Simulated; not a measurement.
# Lu4Ru4B8, PBE: a self-consistent calculation at fixed positions

Program: an electronic-structure code (development build), plane waves with its own PAW datasets. The cell is disordered. It was generated, and needn't be a real material.

## Input

Lengths are in Å, energies in eV and positions fractional. Keys for the starting density, mixing and convergence are left out.

```yaml
crystal:
  lattice:
    - [5.338931, 0.585853, 0.385599]
    - [0.474715, 6.043644, -0.270381]
    - [-1.297943, -0.476029, 6.397925]
  atoms:
    - { symbol: Lu, position: [0.885689, 0.879412, 0.259252] }
    - { symbol: Lu, position: [0.986151, 0.34585, 0.276888] }
    - { symbol: Lu, position: [0.142314, 0.100224, 0.640041] }
    - { symbol: Lu, position: [0.351946, 0.612635, 0.566513] }
    - { symbol: Ru, position: [0.880511, 0.804085, 0.759931] }
    - { symbol: Ru, position: [0.137446, 0.559796, 0.990325] }
    - { symbol: Ru, position: [0.503823, 0.238832, 0.30073] }
    - { symbol: Ru, position: [0.533911, 0.610207, 0.186369] }
    - { symbol: B, position: [0.20255, 0.957529, 0.08063] }
    - { symbol: B, position: [0.872067, 0.142391, 0.932609] }
    - { symbol: B, position: [0.748751, 0.360224, 0.563095] }
    - { symbol: B, position: [0.635416, 0.103145, 0.695107] }
    - { symbol: B, position: [0.211768, 0.21132, 0.991282] }
    - { symbol: B, position: [0.425392, 0.795355, 0.921549] }
    - { symbol: B, position: [0.755532, 0.645046, 0.474548] }
    - { symbol: B, position: [0.490863, 0.317561, 0.969883] }
kpoints:
  mp_grid: { grid: [4, 3, 3], shift: [0.0, 0.5, 0.5] }
magnetization:
  spin_polarized: false
scf:
  occupations: { method: gaussian, width: 0.0135 }
  lower_state_search: "off"
hamiltonian:
  pseudopotentials: { kind: paw }
  xc: pbe
basis:
  ecutwfc: 420
```

## Result

- Free energy: -83683.6828 eV per cell, -5230.2302 eV per atom (its zero depends on the PAW datasets)
- Energy extrapolated to zero smearing: -83683.6823 eV per cell
- Valence electrons: 188
- k-points at the start of the run: 19
- Spin: not polarised

Electrons near each atom are the smooth valence density's integral over a sphere (radii in Å: Lu 1.40, Ru 1.40, B 1.15). The spheres may overlap, only waves up to 11 Å⁻¹ are summed, and the values aren't ionic charges.

| Atom | Electrons |
|---|---|
| Lu 1 | 23.35 |
| Lu 2 | 23.57 |
| Lu 3 | 23.29 |
| Lu 4 | 23.23 |
| Ru 5 | 15.53 |
| Ru 6 | 15.69 |
| Ru 7 | 15.47 |
| Ru 8 | 15.79 |
| B 9 | 3.04 |
| B 10 | 2.86 |
| B 11 | 2.92 |
| B 12 | 2.72 |
| B 13 | 3.42 |
| B 14 | 2.77 |
| B 15 | 3.20 |
| B 16 | 2.94 |

Long-wave Fourier components of the smooth valence density, as its integral over the cell times exp(-iG·r), in electrons:

| h k l | d, Å | Re | Im |
|---|---|---|---|
| 0 0 1 | 6.447 | -18.1 | -25.3 |
| 0 1 0 | 5.930 | -10.4 | 6.55 |
| 1 0 0 | 5.260 | 27.5 | -13.4 |
| 0 1 -1 | 4.625 | 7.39 | -8.78 |
| 1 0 -1 | 4.323 | -20.4 | 8.41 |
| 1 1 0 | 4.311 | 13.0 | 8.74 |
| 0 1 1 | 4.144 | -17.8 | 22.0 |
| 1 1 -1 | 3.909 | -21.2 | 7.68 |
| 1 0 1 | 3.866 | 30.4 | 7.51 |
| 1 -1 0 | 3.643 | 32.7 | 19.8 |
| 1 1 1 | 3.328 | -8.98 | 19.0 |
| 0 0 2 | 3.224 | -34.7 | -21.4 |
| 1 -1 -1 | 3.187 | -18.7 | -9.36 |
| 1 -1 1 | 3.157 | -5.43 | 0.16 |

This state isn't known to be the ground state.
